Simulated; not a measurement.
# Ge2Sc6H2, a composed functional: a self-consistent calculation at fixed positions

Program: an electronic-structure code (development build), plane waves with its own PAW datasets. The cell is a known structure type with other elements put in, at an estimated volume. It was generated, and needn't be a real material.

## Input

Lengths are in Å, energies in eV and positions fractional. Keys for the starting density, mixing and convergence are left out.

```yaml
crystal:
  lattice:
    - [0.0, 5.814569, 0.0]
    - [5.814569, 0.0, 0.0]
    - [2.907285, 2.907285, -4.359846]
  atoms:
    - { symbol: Ge, position: [0.75, 0.25, 0.5] }
    - { symbol: Ge, position: [0.25, 0.75, 0.5] }
    - { symbol: Sc, position: [0.7, 0.2, 0.0] }
    - { symbol: Sc, position: [0.2, 0.3, 0.0] }
    - { symbol: Sc, position: [0.3, 0.8, 0.0] }
    - { symbol: Sc, position: [0.8, 0.7, 0.0] }
    - { symbol: H, position: [0.0, 0.0, 0.0] }
    - { symbol: H, position: [0.5, 0.5, 0.0] }
    - { symbol: Sc, position: [0.25, 0.25, 0.5] }
    - { symbol: Sc, position: [0.75, 0.75, 0.5] }
kpoints:
  mp_grid: { grid: [2, 2, 3], shift: [0, 0, 0] }
magnetization:
  spin_polarized: false
scf:
  occupations: { method: fermi_dirac }
hamiltonian:
  pseudopotentials: { kind: paw }
  xc:
    exchange: pbe
    correlation: pbe
    exx: [{ coeff: 0.185, omega: 0.711 }, { coeff: 0.137 }]
total_charge: 1
basis:
  ecutwfc: 420
```

## Result

The hybrid ran on the mesh above. Its free energy and density were then corrected to a 4×4×4 mesh, by adding the change that a PBE run showed between the two meshes.

- Free energy: -21455.3677 eV per cell, -2145.5368 eV per atom (its zero depends on the PAW datasets)
- Valence electrons: 95
- k-points at the start of the run: 6
- Spin: not polarised

Electrons near each atom are the smooth valence density's integral over a sphere (radii in Å: Ge 1.40, Sc 1.40, H 0.66). The spheres may overlap, only waves up to 11 Å⁻¹ are summed, and the values aren't ionic charges.

| Atom | Electrons |
|---|---|
| Ge 1 | 13.13 |
| Ge 2 | 13.13 |
| Sc 3 | 9.73 |
| Sc 4 | 9.73 |
| Sc 5 | 9.73 |
| Sc 6 | 9.73 |
| H 7 | 0.72 |
| H 8 | 0.72 |
| Sc 9 | 9.63 |
| Sc 10 | 9.63 |

Long-wave Fourier components of the smooth valence density, as its integral over the cell times exp(-iG·r), in electrons:

| h k l | d, Å | Re | Im |
|---|---|---|---|
| 0 0 1 | 4.360 | -5.22 | 0.00 |
| 1 1 1 | 4.112 | -8.29 | 0.00 |
| 1 -1 0 | 4.112 | -8.26 | 0.00 |
| 1 1 2 | 2.991 | 5.75 | 0.00 |
| 1 -1 1 | 2.991 | 5.76 | 0.00 |
| 1 1 0 | 2.991 | 5.76 | 0.00 |
| 1 -1 -1 | 2.991 | 5.76 | 0.00 |
| 0 2 1 | 2.907 | 12.8 | 0.00 |
| 2 0 1 | 2.907 | 12.8 | 0.00 |
| 2 1 2 | 2.492 | -11.9 | 0.00 |
| 1 2 1 | 2.492 | 11.9 | 0.00 |
| 1 2 2 | 2.492 | 11.9 | 0.00 |
| 1 -2 0 | 2.492 | -11.9 | 0.00 |
| 1 -2 -1 | 2.492 | -11.9 | 0.00 |

This state isn't known to be the ground state.
